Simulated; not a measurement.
# Ir2P, PBE: a self-consistent calculation at fixed positions

Program: an electronic-structure code (development build), plane waves with its own PAW datasets. The cell is a crystal's, with a point defect. It was generated, and needn't be a real material.

## Input

Lengths are in Å, energies in eV and positions fractional. Keys for the starting density, mixing and convergence are left out.

```yaml
crystal:
  lattice:
    - [-0.002073, 2.804081, 2.802063]
    - [2.801161, 0.001588, 2.798402]
    - [2.812423, 2.811682, -0.009673]
  atoms:
    - { symbol: Ir, position: [0.011967, 0.039464, 0.997232] }
    - { symbol: Ir, position: [0.225455, 0.256147, 0.269176] }
    - { symbol: P, position: [0.696875, 0.751411, 0.78343] }
kpoints:
  mp_grid: { grid: [6, 6, 6], shift: [0.0, 0.5, 0.5] }
magnetization:
  spin_polarized: false
scf:
  occupations: { method: fermi_dirac, width: 0.0393 }
  lower_state_search: "off"
hamiltonian:
  pseudopotentials: { kind: paw }
  xc: pbe
basis:
  ecutwfc: 420
```

## Result

- Free energy: -24624.1062 eV per cell, -8208.0354 eV per atom (its zero depends on the PAW datasets)
- Energy extrapolated to zero smearing: -24624.0991 eV per cell
- Valence electrons: 39
- k-points at the start of the run: 108
- Spin: not polarised

Electrons near each atom are the smooth valence density's integral over a sphere (radii in Å: Ir 1.40, P 1.39). The spheres may overlap, only waves up to 11 Å⁻¹ are summed, and the values aren't ionic charges.

| Atom | Electrons |
|---|---|
| Ir 1 | 16.88 |
| Ir 2 | 16.53 |
| P 3 | 5.14 |

Long-wave Fourier components of the smooth valence density, as its integral over the cell times exp(-iG·r), in electrons:

| h k l | d, Å | Re | Im |
|---|---|---|---|
| 0 0 1 | 3.252 | 9.82 | -8.46 |
| 1 0 0 | 3.240 | 11.6 | -9.47 |
| 1 1 1 | 3.237 | 10.4 | 5.48 |
| 0 1 0 | 3.235 | 9.91 | -11.3 |
| 0 1 1 | 2.808 | -1.61 | -0.33 |
| 1 0 1 | 2.807 | -1.52 | -1.05 |
| 1 1 0 | 2.805 | -1.89 | -4.55 |
| 1 0 -1 | 1.989 | 11.2 | 1.13 |
| 1 1 2 | 1.988 | 11.4 | -2.36 |
| 0 1 -1 | 1.986 | 11.3 | -0.96 |
| 2 1 1 | 1.982 | 11.0 | -1.14 |
| 1 -1 0 | 1.982 | 11.1 | 2.09 |
| 1 2 1 | 1.980 | 10.6 | -3.16 |
| 0 1 2 | 1.697 | 4.94 | 3.11 |

This state isn't known to be the ground state.
